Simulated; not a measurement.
# Ho2Cu2As4, PBE: a self-consistent calculation at fixed positions

Program: an electronic-structure code (development build), plane waves with its own PAW datasets. The cell matches entry 1536168 of the Crystallography Open Database, at 1.043 times its volume per atom.

## Input

Lengths are in Å, energies in eV and positions fractional. Keys for the starting density, mixing and convergence are left out.

```yaml
crystal:
  lattice:
    - [3.923089, 0.0, 0.0]
    - [0.0, 3.923089, 0.0]
    - [0.0, 0.0, 9.943631]
  atoms:
    - { symbol: Ho, position: [0.25, 0.25, 0.23713] }
    - { symbol: Ho, position: [0.75, 0.75, 0.76287] }
    - { symbol: Cu, position: [0.75, 0.25, 0.5] }
    - { symbol: Cu, position: [0.25, 0.75, 0.5] }
    - { symbol: As, position: [0.75, 0.25, 0.0] }
    - { symbol: As, position: [0.25, 0.75, 0.0] }
    - { symbol: As, position: [0.75, 0.75, 0.33768] }
    - { symbol: As, position: [0.25, 0.25, 0.66232] }
kpoints:
  mp_grid: { grid: [5, 5, 2], shift: [0.0, 0.0, 0.0] }
magnetization:
  spin_polarized: false
scf:
  occupations: { method: fermi_dirac }
  lower_state_search: "off"
hamiltonian:
  pseudopotentials: { kind: paw }
  xc: pbe
basis:
  ecutwfc: 420
```

## Result

- Free energy: -55314.8835 eV per cell, -6914.3604 eV per atom (its zero depends on the PAW datasets)
- Energy extrapolated to zero smearing: -55314.2275 eV per cell
- Valence electrons: 140
- k-points at the start of the run: 12
- Spin: not polarised

Electrons near each atom are the smooth valence density's integral over a sphere (radii in Å: Ho 1.40, Cu 1.40, As 1.40). The spheres may overlap, only waves up to 11 Å⁻¹ are summed, and the values aren't ionic charges.

| Atom | Electrons |
|---|---|
| Ho 1 | 18.96 |
| Ho 2 | 18.96 |
| Cu 3 | 18.60 |
| Cu 4 | 18.60 |
| As 5 | 13.96 |
| As 6 | 13.96 |
| As 7 | 14.26 |
| As 8 | 14.26 |

Long-wave Fourier components of the smooth valence density, as its integral over the cell times exp(-iG·r), in electrons:

| h k l | d, Å | Re | Im |
|---|---|---|---|
| 0 0 1 | 9.944 | -20.0 | 0.00 |
| 0 0 2 | 4.972 | 13.6 | 0.00 |
| 0 1 1 | 3.649 | -11.1 | 0.00 |
| 0 1 -1 | 3.649 | 11.1 | 0.00 |
| 1 0 1 | 3.649 | -11.1 | 0.00 |
| 1 0 -1 | 3.649 | 11.1 | 0.00 |
| 0 0 3 | 3.314 | 5.25 | 0.00 |
| 0 1 2 | 3.080 | -22.7 | 0.00 |
| 0 1 -2 | 3.080 | 22.7 | 0.00 |
| 1 0 2 | 3.080 | -22.7 | 0.00 |
| 1 0 -2 | 3.080 | 22.7 | 0.00 |
| 1 1 0 | 2.774 | 2.45 | 0.00 |
| 1 -1 0 | 2.774 | -2.45 | 0.00 |
| 1 1 1 | 2.672 | -1.30 | 0.00 |

This state isn't known to be the ground state.
